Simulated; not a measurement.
# Se3K2Nb2, PBE: a self-consistent calculation at fixed positions

Program: an electronic-structure code (development build), plane waves with its own PAW datasets. The cell is a crystal's, with a point defect. It was generated, and needn't be a real material.

## Input

Lengths are in Å, energies in eV and positions fractional. Keys for the starting density, mixing and convergence are left out.

```yaml
crystal:
  lattice:
    - [1.783092, 3.123977, 0.005458]
    - [-1.752544, 3.10634, 0.019261]
    - [-0.066929, 0.069203, 17.152993]
  atoms:
    - { symbol: Se, position: [0.211867, 0.400325, 0.144471] }
    - { symbol: Se, position: [0.642955, 0.674584, 0.661871] }
    - { symbol: Se, position: [0.664485, 0.761255, 0.836725] }
    - { symbol: K, position: [0.051583, 0.938319, 0.008528] }
    - { symbol: K, position: [0.925369, 0.029966, 0.494811] }
    - { symbol: Nb, position: [0.969357, 0.031845, 0.245684] }
    - { symbol: Nb, position: [0.977163, 0.022036, 0.74551] }
kpoints:
  mp_grid: { grid: [6, 6, 1], shift: [0.5, 0.0, 0.5] }
magnetization:
  spin_polarized: false
scf:
  occupations: { method: fermi_dirac }
  lower_state_search: "off"
hamiltonian:
  pseudopotentials: { kind: paw }
  xc: pbe
basis:
  ecutwfc: 420
```

## Result

- Free energy: -28589.8857 eV per cell, -4084.2694 eV per atom (its zero depends on the PAW datasets)
- Energy extrapolated to zero smearing: -28589.8379 eV per cell
- Valence electrons: 92
- k-points at the start of the run: 18
- Spin: not polarised

Electrons near each atom are the smooth valence density's integral over a sphere (radii in Å: Se 1.40, K 1.40, Nb 1.40). The spheres may overlap, only waves up to 11 Å⁻¹ are summed, and the values aren't ionic charges.

| Atom | Electrons |
|---|---|
| Se 1 | 15.16 |
| Se 2 | 15.35 |
| Se 3 | 15.26 |
| K 4 | 7.89 |
| K 5 | 7.83 |
| Nb 6 | 10.99 |
| Nb 7 | 11.59 |

Long-wave Fourier components of the smooth valence density, as its integral over the cell times exp(-iG·r), in electrons:

| h k l | d, Å | Re | Im |
|---|---|---|---|
| 0 0 1 | 17.152 | 9.59 | 13.7 |
| 0 0 2 | 8.576 | -25.1 | -16.5 |
| 0 0 3 | 5.717 | -13.0 | -5.45 |
| 0 0 4 | 4.288 | 3.66 | 7.27 |
| 0 0 5 | 3.430 | -1.71 | -12.5 |
| 1 1 0 | 3.115 | 1.04 | -6.27 |
| 1 0 0 | 3.088 | 13.2 | 10.5 |
| 1 1 1 | 3.069 | 10.8 | 0.15 |
| 0 1 0 | 3.062 | 10.1 | 13.1 |
| 1 1 -1 | 3.061 | -26.1 | 12.0 |
| 1 0 -1 | 3.041 | 26.2 | 2.71 |
| 1 0 1 | 3.038 | -20.8 | -23.0 |
| 0 1 1 | 3.020 | -25.6 | 2.65 |
| 0 1 -1 | 3.009 | 20.3 | -3.85 |

This state isn't known to be the ground state.
